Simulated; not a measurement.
# Er4InSn4Ni2, r2SCAN: a self-consistent calculation at fixed positions

Program: an electronic-structure code (development build), plane waves with its own PAW datasets. The cell is a known structure type with other elements put in, at an estimated volume. It was generated, and needn't be a real material.

## Input

Lengths are in Å, energies in eV and positions fractional. Keys for the starting density, mixing and convergence are left out.

```yaml
crystal:
  lattice:
    - [0.0, 4.384528, 0.0]
    - [8.015875, -2.192264, 0.0]
    - [2.310531, 0.0, -6.916674]
  atoms:
    - { symbol: Er, position: [0.40907, 0.81814, 0.38928] }
    - { symbol: Er, position: [0.59093, 0.18186, 0.61072] }
    - { symbol: Er, position: [0.34474, 0.68948, 0.93673] }
    - { symbol: Er, position: [0.65526, 0.31052, 0.06327] }
    - { symbol: In, position: [0.0, 0.0, 0.0] }
    - { symbol: Sn, position: [0.20178, 0.40356, 0.73411] }
    - { symbol: Sn, position: [0.79822, 0.59644, 0.26589] }
    - { symbol: Sn, position: [0.0649, 0.1298, 0.33817] }
    - { symbol: Sn, position: [0.9351, 0.8702, 0.66183] }
    - { symbol: Ni, position: [0.21761, 0.43522, 0.3593] }
    - { symbol: Ni, position: [0.78239, 0.56478, 0.6407] }
kpoints:
  mp_grid: { grid: [4, 3, 3], shift: [0.0, 0.0, 0.0] }
magnetization:
  spin_polarized: false
scf:
  occupations: { method: fermi_dirac, width: 0.0576 }
  lower_state_search: standard
hamiltonian:
  pseudopotentials: { kind: paw }
  xc: r2scan
basis:
  ecutwfc: 500
```

## Result

- Free energy: -89849.6453 eV per cell, -8168.1496 eV per atom (its zero depends on the PAW datasets)
- Energy extrapolated to zero smearing: -89849.2545 eV per cell
- Valence electrons: 193
- k-points at the start of the run: 19
- Spin: not polarised

Electrons near each atom are the smooth valence density's integral over a sphere (radii in Å: Er 1.40, In 1.40, Sn 1.40, Ni 1.38). The spheres may overlap, only waves up to 11 Å⁻¹ are summed, and the values aren't ionic charges.

| Atom | Electrons |
|---|---|
| Er 1 | 20.01 |
| Er 2 | 20.01 |
| Er 3 | 20.00 |
| Er 4 | 20.00 |
| In 5 | 11.49 |
| Sn 6 | 12.52 |
| Sn 7 | 12.52 |
| Sn 8 | 12.62 |
| Sn 9 | 12.62 |
| Ni 10 | 17.75 |
| Ni 11 | 17.75 |

Long-wave Fourier components of the smooth valence density, as its integral over the cell times exp(-iG·r), in electrons:

| h k l | d, Å | Re | Im |
|---|---|---|---|
| 0 1 0 | 7.603 | -21.5 | 0.00 |
| 0 0 1 | 6.917 | -19.5 | 0.00 |
| 0 1 1 | 6.184 | -4.64 | 0.00 |
| 0 1 -1 | 4.461 | 1.80 | 0.00 |
| 1 0 0 | 4.213 | -7.47 | 0.00 |
| 1 -1 0 | 4.213 | -7.48 | 0.00 |
| 0 2 1 | 3.892 | -2.77 | 0.00 |
| 0 2 0 | 3.801 | -10.3 | 0.00 |
| 1 0 1 | 3.747 | -12.3 | 0.00 |
| 1 -1 -1 | 3.747 | -12.3 | 0.00 |
| 0 1 2 | 3.608 | -11.0 | 0.00 |
| 1 0 -1 | 3.465 | 11.1 | 0.00 |
| 1 -1 1 | 3.465 | 11.1 | 0.00 |
| 0 0 2 | 3.458 | 4.25 | 0.00 |

This state isn't known to be the ground state.
